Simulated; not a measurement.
# H6FeC2, r2SCAN: a self-consistent calculation at fixed positions

Program: an electronic-structure code (development build), plane waves with its own PAW datasets. The cell is a known structure type with other elements put in, at an estimated volume. It was generated, and needn't be a real material.

## Input

Lengths are in Å, energies in eV and positions fractional. Keys for the starting density, mixing and convergence are left out.

```yaml
crystal:
  lattice:
    - [0.0, 2.952667, 2.952667]
    - [2.952667, 0.0, 2.952667]
    - [2.952667, 2.952667, 0.0]
  atoms:
    - { symbol: H, position: [0.758, 0.242, 0.242] }
    - { symbol: H, position: [0.242, 0.758, 0.242] }
    - { symbol: H, position: [0.242, 0.758, 0.758] }
    - { symbol: H, position: [0.758, 0.242, 0.758] }
    - { symbol: H, position: [0.242, 0.242, 0.758] }
    - { symbol: H, position: [0.758, 0.758, 0.242] }
    - { symbol: Fe, position: [0.0, 0.0, 0.0] }
    - { symbol: C, position: [0.25, 0.25, 0.25] }
    - { symbol: C, position: [0.75, 0.75, 0.75] }
kpoints:
  mp_grid: { grid: [5, 5, 5], shift: [0.0, 0.0, 0.0] }
magnetization:
  spin_polarized: false
scf:
  occupations: { method: tetrahedron }
  lower_state_search: "off"
hamiltonian:
  pseudopotentials: { kind: paw }
  xc: r2scan
basis:
  ecutwfc: 500
```

## Result

- Free energy: -5069.3292 eV per cell, -563.2588 eV per atom (its zero depends on the PAW datasets)
- Valence electrons: 30
- k-points at the start of the run: 10
- Spin: not polarised

Electrons near each atom are the smooth valence density's integral over a sphere (radii in Å: H 0.66, Fe 1.40, C 1.06). The spheres may overlap, only waves up to 11 Å⁻¹ are summed, and the values aren't ionic charges.

| Atom | Electrons |
|---|---|
| H 1 | 0.70 |
| H 2 | 0.70 |
| H 3 | 0.70 |
| H 4 | 0.70 |
| H 5 | 0.70 |
| H 6 | 0.70 |
| Fe 7 | 17.46 |
| C 8 | 3.03 |
| C 9 | 3.03 |

Long-wave Fourier components of the smooth valence density, as its integral over the cell times exp(-iG·r), in electrons:

| h k l | d, Å | Re | Im |
|---|---|---|---|
| 0 0 1 | 3.409 | 12.5 | 0.00 |
| 0 1 0 | 3.409 | 12.5 | 0.00 |
| 1 0 0 | 3.409 | 12.5 | 0.00 |
| 1 1 1 | 3.409 | 12.5 | 0.00 |
| 0 1 1 | 2.953 | 8.45 | 0.00 |
| 1 0 1 | 2.953 | 8.45 | 0.00 |
| 1 1 0 | 2.953 | 8.45 | 0.00 |
| 0 1 -1 | 2.088 | 10.1 | 0.00 |
| 1 0 -1 | 2.088 | 10.1 | 0.00 |
| 1 1 2 | 2.088 | 10.1 | 0.00 |
| 1 2 1 | 2.088 | 10.1 | 0.00 |
| 1 -1 0 | 2.088 | 10.1 | 0.00 |
| 2 1 1 | 2.088 | 10.1 | 0.00 |
| 0 1 2 | 1.780 | 7.26 | 0.00 |

This state isn't known to be the ground state.
